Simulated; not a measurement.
# Ni2Se2, PBE0: a self-consistent calculation at fixed positions

Program: an electronic-structure code (development build), plane waves with its own PAW datasets. The cell is a known structure type with other elements put in, at an estimated volume. It was generated, and needn't be a real material.

## Input

Lengths are in Å, energies in eV and positions fractional. Keys for the starting density, mixing and convergence are left out.

```yaml
crystal:
  lattice:
    - [1.762333, 3.05245, 0.0]
    - [-1.762333, 3.05245, 0.0]
    - [0.0, 0.0, 5.884618]
  atoms:
    - { symbol: Ni, position: [0.0, 0.0, 0.0], spin: -2.0 }
    - { symbol: Ni, position: [0.0, 0.0, 0.5], spin: 2.0 }
    - { symbol: Se, position: [0.33333, 0.33334, 0.25] }
    - { symbol: Se, position: [0.66666, 0.66667, 0.75] }
kpoints:
  mp_grid: { grid: [6, 6, 3], shift: [0, 0, 0] }
magnetization:
  spin_polarized: true
scf:
  occupations: { method: fermi_dirac }
hamiltonian:
  pseudopotentials: { kind: paw }
  xc: pbe0
basis:
  ecutwfc: 420
```

## Result

- Free energy: -22618.9858 eV per cell, -5654.7465 eV per atom (its zero depends on the PAW datasets)
- Energy extrapolated to zero smearing: -22618.9858 eV per cell
- Valence electrons: 68
- k-points at the start of the run: 17
- Spin: collinear
- Total spin moment of the cell: about 0.0 μB

Electrons near each atom are the smooth valence density's integral over a sphere (radii in Å: Ni 1.38, Se 1.40). The spheres may overlap, only waves up to 11 Å⁻¹ are summed, and the values aren't ionic charges. The spin moments are the program's own, from other spheres that don't overlap.

| Atom | Electrons | Spin moment, μB |
|---|---|---|
| Ni 1 | 17.42 | -1.38 |
| Ni 2 | 17.42 | 1.38 |
| Se 3 | 15.26 | 0.00 |
| Se 4 | 15.26 | 0.00 |

Long-wave Fourier components of the smooth valence density, as its integral over the cell times exp(-iG·r), in electrons:

| h k l | d, Å | Re | Im |
|---|---|---|---|
| 1 1 0 | 3.053 | 16.2 | 0.00 |
| 0 1 0 | 3.053 | 16.2 | 0.00 |
| 1 0 0 | 3.053 | 16.2 | 0.00 |
| 0 0 2 | 2.942 | 5.27 | 0.00 |
| 1 1 1 | 2.710 | 17.6 | 0.00 |
| 1 1 -1 | 2.710 | -17.6 | 0.00 |
| 0 1 1 | 2.710 | -17.6 | 0.00 |
| 0 1 -1 | 2.710 | 17.6 | 0.00 |
| 1 0 1 | 2.710 | -17.6 | 0.00 |
| 1 0 -1 | 2.710 | 17.6 | 0.00 |
| 1 1 2 | 2.118 | 30.1 | 0.00 |
| 1 1 -2 | 2.118 | 30.1 | 0.00 |
| 0 1 2 | 2.118 | 30.1 | 0.00 |
| 0 1 -2 | 2.118 | 30.1 | 0.00 |

This state isn't known to be the ground state.
